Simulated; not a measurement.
# Yb4Mg2S8, a composed functional: a self-consistent calculation at fixed positions

Program: an electronic-structure code (development build), plane waves with its own PAW datasets. The cell is strained, with displaced atoms. It was generated, and needn't be a real material.

## Input

Lengths are in Å, energies in eV and positions fractional. Keys for the starting density, mixing and convergence are left out.

```yaml
crystal:
  lattice:
    - [0.042707, 5.490504, 5.400474]
    - [5.713744, 0.047345, 5.395836]
    - [5.679918, 5.45204, 0.08117]
  atoms:
    - { symbol: Yb, position: [0.614414, 0.622535, 0.630533] }
    - { symbol: Yb, position: [0.148966, 0.608869, 0.617867] }
    - { symbol: Yb, position: [0.63768, 0.633525, 0.109124] }
    - { symbol: Yb, position: [0.634587, 0.128266, 0.618414] }
    - { symbol: Mg, position: [0.991033, 0.992766, 0.016121] }
    - { symbol: Mg, position: [0.251958, 0.230216, 0.27095] }
    - { symbol: S, position: [0.38602, 0.373953, 0.372341] }
    - { symbol: S, position: [0.378229, 0.874094, 0.872627] }
    - { symbol: S, position: [0.37038, 0.384886, 0.855733] }
    - { symbol: S, position: [0.881713, 0.370402, 0.886365] }
    - { symbol: S, position: [0.879979, 0.380032, 0.375037] }
    - { symbol: S, position: [0.869683, 0.867031, 0.881118] }
    - { symbol: S, position: [0.383432, 0.847051, 0.377404] }
    - { symbol: S, position: [0.861111, 0.866718, 0.400763] }
kpoints:
  mp_grid: { grid: [3, 3, 3], shift: [0.0, 0.5, 0.0] }
magnetization:
  spin_polarized: false
scf:
  occupations: { method: fermi_dirac }
  lower_state_search: "off"
hamiltonian:
  pseudopotentials: { kind: paw }
  xc: { exchange: b88, correlation: lda }
basis:
  ecutwfc: 420
```

## Result

- Free energy: -66921.2062 eV per cell, -4780.0862 eV per atom (its zero depends on the PAW datasets)
- Energy extrapolated to zero smearing: -66920.8400 eV per cell
- Valence electrons: 164
- k-points at the start of the run: 14
- Spin: not polarised

Electrons near each atom are the smooth valence density's integral over a sphere (radii in Å: Yb 1.40, Mg 1.40, S 1.32). The spheres may overlap, only waves up to 11 Å⁻¹ are summed, and the values aren't ionic charges.

| Atom | Electrons |
|---|---|
| Yb 1 | 22.05 |
| Yb 2 | 22.11 |
| Yb 3 | 22.08 |
| Yb 4 | 22.03 |
| Mg 5 | 9.08 |
| Mg 6 | 9.02 |
| S 7 | 5.45 |
| S 8 | 5.43 |
| S 9 | 5.50 |
| S 10 | 5.42 |
| S 11 | 5.45 |
| S 12 | 5.48 |
| S 13 | 5.53 |
| S 14 | 5.47 |

Long-wave Fourier components of the smooth valence density, as its integral over the cell times exp(-iG·r), in electrons:

| h k l | d, Å | Re | Im |
|---|---|---|---|
| 1 1 1 | 6.405 | -24.4 | -20.9 |
| 1 0 0 | 6.340 | -23.4 | 21.5 |
| 0 1 0 | 6.329 | -22.9 | 21.8 |
| 0 0 1 | 6.277 | -22.6 | 22.1 |
| 0 1 1 | 5.675 | 1.47 | -0.11 |
| 1 0 1 | 5.447 | 3.50 | 0.74 |
| 1 1 0 | 5.357 | 1.20 | 0.04 |
| 1 1 2 | 3.933 | 15.5 | -3.12 |
| 1 -1 0 | 3.927 | 16.1 | 6.36 |
| 1 2 1 | 3.923 | 15.6 | 0.06 |
| 1 0 -1 | 3.869 | 15.9 | 8.70 |
| 2 1 1 | 3.850 | 15.6 | -1.98 |
| 0 1 -1 | 3.789 | 15.5 | 7.97 |
| 1 2 2 | 3.410 | 29.0 | -32.7 |

This state isn't known to be the ground state.
